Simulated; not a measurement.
# ZnO, a composed functional: a self-consistent calculation at fixed positions

Program: an electronic-structure code (development build), plane waves with its own PAW datasets. The cell is a known structure type with other elements put in, then strained and with its atoms displaced. It was generated, and needn't be a real material.

## Input

Lengths are in Å, energies in eV and positions fractional. Keys for the starting density, mixing and convergence are left out.

```yaml
crystal:
  lattice:
    - [-0.000647, 2.314448, 2.166445]
    - [2.097873, 0.064756, 2.101042]
    - [2.125933, 2.277106, 0.036695]
  atoms:
    - { symbol: Zn, position: [0.112488, 0.757103, 0.067178] }
    - { symbol: O, position: [0.47498, 0.407031, 0.658424] }
kpoints:
  mp_grid: { grid: [7, 7, 7], shift: [0.0, 0.0, 0.0] }
magnetization:
  spin_polarized: false
scf:
  occupations: { method: tetrahedron }
  lower_state_search: "off"
hamiltonian:
  pseudopotentials: { kind: paw }
  xc: { exchange: r2scan, correlation: pbe }
basis:
  ecutwfc: 500
```

## Result

- Free energy: -3892.9807 eV per cell, -1946.4904 eV per atom (its zero depends on the PAW datasets)
- Valence electrons: 18
- k-points at the start of the run: 172
- Spin: not polarised

Electrons near each atom are the smooth valence density's integral over a sphere (radii in Å: Zn 1.40, O 0.95). The spheres may overlap, only waves up to 11 Å⁻¹ are summed, and the values aren't ionic charges.

| Atom | Electrons |
|---|---|
| Zn 1 | 12.38 |
| O 2 | 5.88 |

Long-wave Fourier components of the smooth valence density, as its integral over the cell times exp(-iG·r), in electrons:

| h k l | d, Å | Re | Im |
|---|---|---|---|
| 1 0 0 | 2.534 | 1.84 | -5.61 |
| 1 1 1 | 2.530 | 3.15 | 3.98 |
| 0 0 1 | 2.478 | 4.75 | 0.22 |
| 0 1 0 | 2.434 | -2.90 | 5.33 |
| 1 0 1 | 2.261 | 5.41 | -9.06 |
| 1 1 0 | 2.114 | 7.03 | 7.15 |
| 0 1 1 | 2.112 | 6.05 | 4.76 |
| 2 1 1 | 1.581 | 6.97 | -1.79 |
| 1 1 2 | 1.554 | 5.76 | -1.96 |
| 1 -1 0 | 1.534 | -1.42 | -4.78 |
| 0 1 -1 | 1.509 | -1.85 | 6.42 |
| 1 0 -1 | 1.504 | 5.50 | 0.25 |
| 1 2 1 | 1.484 | -0.05 | 5.15 |
| 2 1 2 | 1.367 | 2.66 | -1.71 |

This state isn't known to be the ground state.
